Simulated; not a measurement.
# Nd3BF, r2SCAN: a self-consistent calculation at fixed positions

Program: an electronic-structure code (development build), plane waves with its own PAW datasets. The cell is a known structure type with other elements put in, then strained and with its atoms displaced. It was generated, and needn't be a real material.

## Input

Lengths are in Å, energies in eV and positions fractional. Keys for the starting density, mixing and convergence are left out.

```yaml
crystal:
  lattice:
    - [5.02479, 0.068456, 0.006956]
    - [0.068456, 5.132019, -0.03935]
    - [0.006956, -0.03935, 5.007893]
  atoms:
    - { symbol: Nd, position: [0.97369, 0.517966, 0.526501] }
    - { symbol: Nd, position: [0.521688, 0.007747, 0.551843] }
    - { symbol: Nd, position: [0.528031, 0.481741, 0.942213] }
    - { symbol: B, position: [0.489205, 0.477238, 0.46567] }
    - { symbol: F, position: [0.043882, 0.976525, 0.999337] }
kpoints:
  mp_grid: { grid: [4, 4, 4], shift: [0.5, 0.5, 0.0] }
magnetization:
  spin_polarized: false
scf:
  occupations: { method: fermi_dirac }
  lower_state_search: standard
hamiltonian:
  pseudopotentials: { kind: paw }
  xc: r2scan
basis:
  ecutwfc: 500
```

## Result

- Free energy: -22992.2226 eV per cell, -4598.4445 eV per atom (its zero depends on the PAW datasets)
- Energy extrapolated to zero smearing: -22991.7715 eV per cell
- Valence electrons: 52
- k-points at the start of the run: 32
- Spin: not polarised

Electrons near each atom are the smooth valence density's integral over a sphere (radii in Å: Nd 1.40, B 1.15, F 0.96). The spheres may overlap, only waves up to 11 Å⁻¹ are summed, and the values aren't ionic charges.

| Atom | Electrons |
|---|---|
| Nd 1 | 11.68 |
| Nd 2 | 11.66 |
| Nd 3 | 11.73 |
| B 4 | 2.87 |
| F 5 | 6.60 |

Long-wave Fourier components of the smooth valence density, as its integral over the cell times exp(-iG·r), in electrons:

| h k l | d, Å | Re | Im |
|---|---|---|---|
| 0 1 0 | 5.130 | -6.37 | 0.03 |
| 1 0 0 | 5.023 | -6.43 | 2.99 |
| 0 0 1 | 5.007 | -6.19 | 8.14 |
| 1 1 0 | 3.639 | 0.09 | 0.17 |
| 0 1 -1 | 3.612 | 0.58 | 1.04 |
| 0 1 1 | 3.556 | 1.15 | -1.44 |
| 1 0 1 | 3.552 | -0.82 | -6.17 |
| 1 -1 0 | 3.542 | -0.33 | -6.42 |
| 1 0 -1 | 3.541 | 1.42 | 1.06 |
| 1 1 -1 | 2.956 | 22.6 | -1.07 |
| 1 1 1 | 2.931 | 22.1 | -3.22 |
| 1 -1 1 | 2.909 | 22.0 | -3.77 |
| 1 -1 -1 | 2.874 | 20.2 | -1.48 |
| 0 2 0 | 2.565 | 21.2 | 1.28 |

This state isn't known to be the ground state.
